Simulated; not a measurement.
# Cr4F8, r2SCAN +U: a self-consistent calculation at fixed positions

Program: an electronic-structure code (development build), plane waves with its own PAW datasets. The cell matches entry 9009095 of the Crystallography Open Database, at 1.010 times its volume per atom.

## Input

Lengths are in Å, energies in eV and positions fractional. Keys for the starting density, mixing and convergence are left out.

```yaml
crystal:
  lattice:
    - [4.3493642, 0.0, 3.493832]
    - [0.0, 4.73339307, 0.0]
    - [5.14551329, 0.0, -3.493832]
  atoms:
    - { symbol: Cr, position: [0.0, 0.0, 0.0], spin: 3.0 }
    - { symbol: Cr, position: [0.5, 0.0, 0.5], spin: 3.0 }
    - { symbol: Cr, position: [0.0, 0.5, 0.5], spin: 3.0 }
    - { symbol: Cr, position: [0.5, 0.5, 0.0], spin: 3.0 }
    - { symbol: F, position: [0.1705, 0.297, 0.1265] }
    - { symbol: F, position: [0.6705, 0.297, 0.6265] }
    - { symbol: F, position: [0.3295, 0.797, 0.8735] }
    - { symbol: F, position: [0.8295, 0.797, 0.3735] }
    - { symbol: F, position: [0.3295, 0.703, 0.3735] }
    - { symbol: F, position: [0.8295, 0.703, 0.8735] }
    - { symbol: F, position: [0.1705, 0.203, 0.6265] }
    - { symbol: F, position: [0.6705, 0.203, 0.1265] }
kpoints:
  mp_grid: { grid: [4, 4, 3], shift: [0.0, 0.0, 0.5] }
magnetization:
  spin_polarized: true
scf:
  occupations: { method: cold, width: 0.0109 }
hamiltonian:
  pseudopotentials: { kind: paw }
  xc: r2scan
  hubbard:
    projectors: all-electron-ortho-atomic
    sites: [{ species: Cr, l: d, u: 7.63, j: 0.71 }]
basis:
  ecutwfc: 500
```

## Result

- Free energy: -20012.0642 eV per cell, -1667.6720 eV per atom (its zero depends on the PAW datasets)
- Energy extrapolated to zero smearing: -20012.0642 eV per cell
- Valence electrons: 112
- k-points at the start of the run: 21
- Spin: collinear
- Total spin moment of the cell: about 16.0 μB

Electrons near each atom are the smooth valence density's integral over a sphere (radii in Å: Cr 1.40, F 0.96). The spheres may overlap, only waves up to 11 Å⁻¹ are summed, and the values aren't ionic charges. The spin moments are the program's own, from other spheres that don't overlap.

| Atom | Electrons | Spin moment, μB |
|---|---|---|
| Cr 1 | 13.23 | 3.14 |
| Cr 2 | 13.23 | 3.14 |
| Cr 3 | 13.23 | 3.14 |
| Cr 4 | 13.23 | 3.14 |
| F 5 | 6.80 | 0.01 |
| F 6 | 6.80 | 0.01 |
| F 7 | 6.80 | 0.01 |
| F 8 | 6.80 | 0.01 |
| F 9 | 6.80 | 0.01 |
| F 10 | 6.80 | 0.01 |
| F 11 | 6.80 | 0.01 |
| F 12 | 6.80 | 0.01 |

Long-wave Fourier components of the smooth valence density, as its integral over the cell times exp(-iG·r), in electrons:

| h k l | d, Å | Re | Im |
|---|---|---|---|
| 1 1 1 | 3.341 | 43.4 | 0.00 |
| 1 -1 1 | 3.341 | 43.4 | 0.00 |
| 0 0 2 | 2.973 | 36.1 | 0.00 |
| 1 1 -1 | 2.811 | 23.9 | 0.00 |
| 1 -1 -1 | 2.811 | 23.9 | 0.00 |
| 2 0 0 | 2.667 | 12.4 | 0.00 |
| 0 1 2 | 2.518 | -37.7 | 0.00 |
| 0 1 -2 | 2.518 | 37.7 | 0.00 |
| 0 2 0 | 2.367 | 0.37 | 0.00 |
| 2 0 2 | 2.358 | 0.37 | 0.00 |
| 2 1 0 | 2.324 | -30.0 | 0.00 |
| 2 -1 0 | 2.324 | 30.0 | 0.00 |
| 1 2 1 | 2.115 | 18.4 | 0.00 |
| 1 -2 1 | 2.115 | -18.4 | 0.00 |

This state isn't known to be the ground state.
